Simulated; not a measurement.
# Tl2CdGePb4, PBEsol: a self-consistent calculation at fixed positions

Program: an electronic-structure code (development build), plane waves with its own PAW datasets. The cell is disordered. It was generated, and needn't be a real material.

## Input

Lengths are in Å, energies in eV and positions fractional. Keys for the starting density, mixing and convergence are left out.

```yaml
crystal:
  lattice:
    - [7.07378, -0.670115, -0.336129]
    - [0.673902, 5.838353, -0.123389]
    - [-0.293746, 0.820469, 5.805384]
  atoms:
    - { symbol: Tl, position: [0.972128, 0.458573, 0.270471] }
    - { symbol: Tl, position: [0.39688, 0.578491, 0.41454] }
    - { symbol: Cd, position: [0.208944, 0.892428, 0.74231] }
    - { symbol: Ge, position: [0.208636, 0.036095, 0.22158] }
    - { symbol: Pb, position: [0.783545, 0.809029, 0.865863] }
    - { symbol: Pb, position: [0.433656, 0.373611, 0.941886] }
    - { symbol: Pb, position: [0.928487, 0.31267, 0.778393] }
    - { symbol: Pb, position: [0.70525, 0.959354, 0.34049] }
kpoints:
  mp_grid: { grid: [3, 3, 3], shift: [0.0, 0.5, 0.0] }
magnetization:
  spin_polarized: false
scf:
  occupations: { method: methfessel_paxton, width: 0.1921 }
  lower_state_search: "off"
hamiltonian:
  pseudopotentials: { kind: paw }
  xc: pbesol
basis:
  ecutwfc: 420
```

## Result

- Free energy: -82046.7925 eV per cell, -10255.8491 eV per atom (its zero depends on the PAW datasets)
- Energy extrapolated to zero smearing: -82046.7949 eV per cell
- Valence electrons: 116
- k-points at the start of the run: 14
- Spin: not polarised

Electrons near each atom are the smooth valence density's integral over a sphere (radii in Å: Tl 1.40, Cd 1.40, Ge 1.40, Pb 1.40). The spheres may overlap, only waves up to 11 Å⁻¹ are summed, and the values aren't ionic charges.

| Atom | Electrons |
|---|---|
| Tl 1 | 11.30 |
| Tl 2 | 11.27 |
| Cd 3 | 18.63 |
| Ge 4 | 12.58 |
| Pb 5 | 12.04 |
| Pb 6 | 11.94 |
| Pb 7 | 12.00 |
| Pb 8 | 11.96 |

Long-wave Fourier components of the smooth valence density, as its integral over the cell times exp(-iG·r), in electrons:

| h k l | d, Å | Re | Im |
|---|---|---|---|
| 1 0 0 | 7.066 | 9.14 | -11.0 |
| 0 1 0 | 5.838 | 8.94 | 5.41 |
| 0 0 1 | 5.796 | 5.01 | 3.72 |
| 1 0 -1 | 4.752 | 0.04 | -3.85 |
| 1 1 0 | 4.578 | 4.75 | -10.1 |
| 1 -1 0 | 4.427 | 4.89 | -0.97 |
| 0 1 1 | 4.373 | -6.46 | -4.79 |
| 1 0 1 | 4.252 | 2.96 | 7.15 |
| 0 1 -1 | 3.895 | 5.53 | -10.3 |
| 1 -1 -1 | 3.822 | 1.03 | -12.6 |
| 1 1 1 | 3.623 | -1.84 | 18.1 |
| 1 1 -1 | 3.562 | -10.1 | -11.5 |
| 2 0 0 | 3.533 | -16.2 | 10.2 |
| 1 -1 1 | 3.277 | 20.8 | -13.9 |

This state isn't known to be the ground state.
